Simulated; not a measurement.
# ClGe, a composed functional: a self-consistent calculation at fixed positions

Program: an electronic-structure code (development build), plane waves with its own PAW datasets. The system is an isolated atom, molecule or cluster in a periodic box.

## Input

Lengths are in Å, energies in eV and positions fractional. Keys for the starting density, mixing and convergence are left out.

```yaml
crystal:
  lattice:
    - [12.664328, 0.0, 0.0]
    - [0.0, 11.361158, 0.0]
    - [0.0, 0.0, 10.677694]
  atoms:
    - { symbol: Cl, position: [0.793946, 0.770599, 0.905141] }
    - { symbol: Ge, position: [0.006066, 0.768249, 0.914445] }
kpoints:
  mp_grid: { grid: [1, 1, 1], shift: [0.0, 0.0, 0.0] }
magnetization:
  spin_polarized: false
scf:
  occupations: { method: cold, width: 0.2668 }
  lower_state_search: "off"
hamiltonian:
  pseudopotentials: { kind: paw }
  xc:
    exchange: { pbe: { weight: 1.0, kappa: 0.831, mu: 0.1719 } }
    correlation: { pbe: { weight: 1.0, beta: 0.0575 } }
basis:
  ecutwfc: 420
```

## Result

- Free energy: -5342.9957 eV per cell, -2671.4979 eV per atom (its zero depends on the PAW datasets)
- Energy extrapolated to zero smearing: -5342.9412 eV per cell
- Valence electrons: 21
- k-points at the start of the run: 1
- Spin: not polarised

Electrons near each atom are the smooth valence density's integral over a sphere (radii in Å: Cl 1.28, Ge 1.40). The spheres may overlap, only waves up to 11 Å⁻¹ are summed, and the values aren't ionic charges.

| Atom | Electrons |
|---|---|
| Cl 1 | 6.04 |
| Ge 2 | 12.24 |

Long-wave Fourier components of the smooth valence density, as its integral over the cell times exp(-iG·r), in electrons:

| h k l | d, Å | Re | Im |
|---|---|---|---|
| 1 0 0 | 12.664 | 15.2 | 6.26 |
| 0 1 0 | 11.361 | 2.41 | 20.0 |
| 0 0 1 | 10.678 | 17.0 | 10.6 |
| 1 1 0 | 8.457 | -4.15 | 15.4 |
| 1 -1 0 | 8.457 | 7.57 | -13.8 |
| 1 0 1 | 8.163 | 9.21 | 12.4 |
| 1 0 -1 | 8.163 | 15.8 | -2.75 |
| 0 1 1 | 7.781 | -8.16 | 17.4 |
| 0 1 -1 | 7.781 | 12.1 | 15.0 |
| 1 1 1 | 6.630 | -10.8 | 10.4 |
| 1 1 -1 | 6.630 | 4.58 | 14.9 |
| 1 -1 1 | 6.630 | 12.8 | -7.49 |
| 1 -1 -1 | 6.630 | -0.95 | -15.4 |
| 2 0 0 | 6.332 | 7.07 | 2.36 |

This state isn't known to be the ground state.
